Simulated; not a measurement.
# Pr3Ge4Li4, PBE: a self-consistent calculation at fixed positions

Program: an electronic-structure code (development build), plane waves with its own PAW datasets. The cell is a known structure type with other elements put in, at an estimated volume. It was generated, and needn't be a real material.

## Input

Lengths are in Å, energies in eV and positions fractional. Keys for the starting density, mixing and convergence are left out.

```yaml
crystal:
  lattice:
    - [0.0, 6.8550974, 0.0]
    - [4.44754621, 0.0, 0.0]
    - [2.22377361, 3.4275482, -7.38384732]
  atoms:
    - { symbol: Pr, position: [0.0, 0.0, 0.0], spin: 2.0 }
    - { symbol: Pr, position: [0.36891, 0.86891, 0.26218], spin: -2.0 }
    - { symbol: Pr, position: [0.63109, 0.13109, 0.73782], spin: 2.0 }
    - { symbol: Ge, position: [0.68484, 0.5, 0.0] }
    - { symbol: Ge, position: [0.31516, 0.5, 0.0] }
    - { symbol: Ge, position: [0.21344, 0.21344, 0.57312] }
    - { symbol: Ge, position: [0.78656, 0.78656, 0.42688] }
    - { symbol: Li, position: [0.6357, 0.3285, 0.343] }
    - { symbol: Li, position: [0.0213, 0.3285, 0.343] }
    - { symbol: Li, position: [0.3643, 0.6715, 0.657] }
    - { symbol: Li, position: [0.9787, 0.6715, 0.657] }
kpoints:
  mp_grid: { grid: [3, 4, 3], shift: [0.0, 0.5, 0.0] }
magnetization:
  spin_polarized: true
scf:
  occupations: { method: fermi_dirac, width: 0.0244 }
hamiltonian:
  pseudopotentials: { kind: paw }
  xc: pbe
basis:
  ecutwfc: 420
```

## Result

- Free energy: -38809.1666 eV per cell, -3528.1061 eV per atom (its zero depends on the PAW datasets)
- Energy extrapolated to zero smearing: -38809.1575 eV per cell
- Valence electrons: 107
- k-points at the start of the run: 18 (the crystal's symmetry wasn't imposed)
- Spin: collinear
- Total spin moment of the cell: about 2.1 μB

Electrons near each atom are the smooth valence density's integral over a sphere (radii in Å: Pr 1.40, Ge 1.40, Li 1.40). The spheres may overlap, only waves up to 11 Å⁻¹ are summed, and the values aren't ionic charges. The spin moments are the program's own, from other spheres that don't overlap.

| Atom | Electrons | Spin moment, μB |
|---|---|---|
| Pr 1 | 10.44 | 2.08 |
| Pr 2 | 10.43 | -2.09 |
| Pr 3 | 10.43 | 2.07 |
| Ge 4 | 13.04 | -0.01 |
| Ge 5 | 13.04 | -0.01 |
| Ge 6 | 12.95 | 0.00 |
| Ge 7 | 12.95 | -0.01 |
| Li 8 | 2.92 | -0.01 |
| Li 9 | 2.91 | -0.01 |
| Li 10 | 2.92 | 0.00 |
| Li 11 | 2.91 | 0.00 |

Long-wave Fourier components of the smooth valence density, as its integral over the cell times exp(-iG·r), in electrons:

| h k l | d, Å | Re | Im |
|---|---|---|---|
| 0 0 1 | 7.384 | 6.05 | 0.00 |
| 1 0 0 | 6.218 | -6.30 | 0.00 |
| 1 0 1 | 6.218 | -6.30 | 0.00 |
| 0 1 1 | 4.259 | -2.55 | 0.00 |
| 0 1 0 | 4.259 | -2.55 | 0.00 |
| 1 0 -1 | 3.998 | -6.34 | 0.00 |
| 1 0 2 | 3.998 | -6.34 | 0.00 |
| 1 1 1 | 3.731 | 20.2 | 0.00 |
| 1 -1 0 | 3.731 | 20.2 | 0.00 |
| 0 0 2 | 3.692 | 24.4 | 0.00 |
| 2 0 1 | 3.428 | 20.4 | 0.00 |
| 1 -1 -1 | 3.330 | -1.36 | 0.00 |
| 1 1 2 | 3.330 | -1.36 | 0.00 |
| 1 1 0 | 3.330 | -1.36 | 0.00 |

A later search on this cell and these settings reached a state 1.1 meV per atom lower, so the state above isn't the ground state. An open f shell has many self-consistent states, and a run often ends in a higher one.
